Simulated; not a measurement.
# Hg3Sr3O6, r2SCAN: a self-consistent calculation at fixed positions

Program: an electronic-structure code (development build), plane waves with its own PAW datasets. The cell is strained, with displaced atoms. It was generated, and needn't be a real material.

## Input

Lengths are in Å, energies in eV and positions fractional. Keys for the starting density, mixing and convergence are left out.

```yaml
crystal:
  lattice:
    - [3.801879, -0.000539, -0.00293]
    - [-1.901406, 3.277182, -0.007979]
    - [-0.014516, -0.054025, 18.797151]
  atoms:
    - { symbol: Hg, position: [0.374533, 0.994602, 0.66443] }
    - { symbol: Hg, position: [0.002135, 0.375279, 0.335066] }
    - { symbol: Hg, position: [0.636867, 0.639654, 0.997289] }
    - { symbol: Sr, position: [0.370942, 0.995059, 0.164853] }
    - { symbol: Sr, position: [0.986921, 0.361332, 0.835178] }
    - { symbol: Sr, position: [0.630609, 0.628645, 0.499616] }
    - { symbol: O, position: [0.629255, 0.641852, 0.10464] }
    - { symbol: O, position: [0.378333, 0.01955, 0.767804] }
    - { symbol: O, position: [0.990908, 0.374773, 0.436686] }
    - { symbol: O, position: [0.6459, 0.648349, 0.895364] }
    - { symbol: O, position: [0.008424, 0.369703, 0.230106] }
    - { symbol: O, position: [0.38111, 0.007092, 0.566084] }
kpoints:
  mp_grid: { grid: [6, 6, 1], shift: [0.0, 0.0, 0.0] }
magnetization:
  spin_polarized: false
scf:
  occupations: { method: fermi_dirac, width: 0.0644 }
  lower_state_search: "off"
hamiltonian:
  pseudopotentials: { kind: paw }
  xc: r2scan
basis:
  ecutwfc: 500
```

## Result

- Free energy: -55566.1157 eV per cell, -4630.5096 eV per atom (its zero depends on the PAW datasets)
- Energy extrapolated to zero smearing: -55566.1157 eV per cell
- Valence electrons: 126
- k-points at the start of the run: 20
- Spin: not polarised

Electrons near each atom are the smooth valence density's integral over a sphere (radii in Å: Hg 1.40, Sr 1.40, O 0.95). The spheres may overlap, only waves up to 11 Å⁻¹ are summed, and the values aren't ionic charges.

| Atom | Electrons |
|---|---|
| Hg 1 | 19.07 |
| Hg 2 | 18.92 |
| Hg 3 | 18.86 |
| Sr 4 | 8.17 |
| Sr 5 | 8.15 |
| Sr 6 | 8.16 |
| O 7 | 5.67 |
| O 8 | 5.70 |
| O 9 | 5.73 |
| O 10 | 5.73 |
| O 11 | 5.68 |
| O 12 | 5.77 |

Long-wave Fourier components of the smooth valence density, as the integral over the cell of the density times exp(-iG·r), in electrons:

| h k l | d, Å | Re | Im |
|---|---|---|---|
| 0 0 1 | 18.797 | -0.34 | 0.38 |
| 0 0 2 | 9.399 | 0.73 | 0.30 |
| 0 0 3 | 6.266 | 16.2 | 1.01 |
| 0 0 4 | 4.699 | -2.32 | 1.32 |
| 0 0 5 | 3.759 | 1.08 | 1.04 |
| 1 -1 0 | 3.289 | -11.4 | 0.80 |
| 1 0 0 | 3.288 | -10.3 | 1.65 |
| 0 1 0 | 3.277 | -9.35 | 1.12 |
| 1 0 -1 | 3.241 | -20.6 | 40.8 |
| 1 -1 1 | 3.241 | 46.9 | 0.70 |
| 1 -1 -1 | 3.239 | 7.48 | 0.70 |
| 1 0 1 | 3.237 | -3.74 | -5.76 |
| 0 1 -1 | 3.231 | -2.50 | -5.45 |
| 0 1 1 | 3.225 | -20.9 | 41.0 |

This state isn't known to be the ground state.
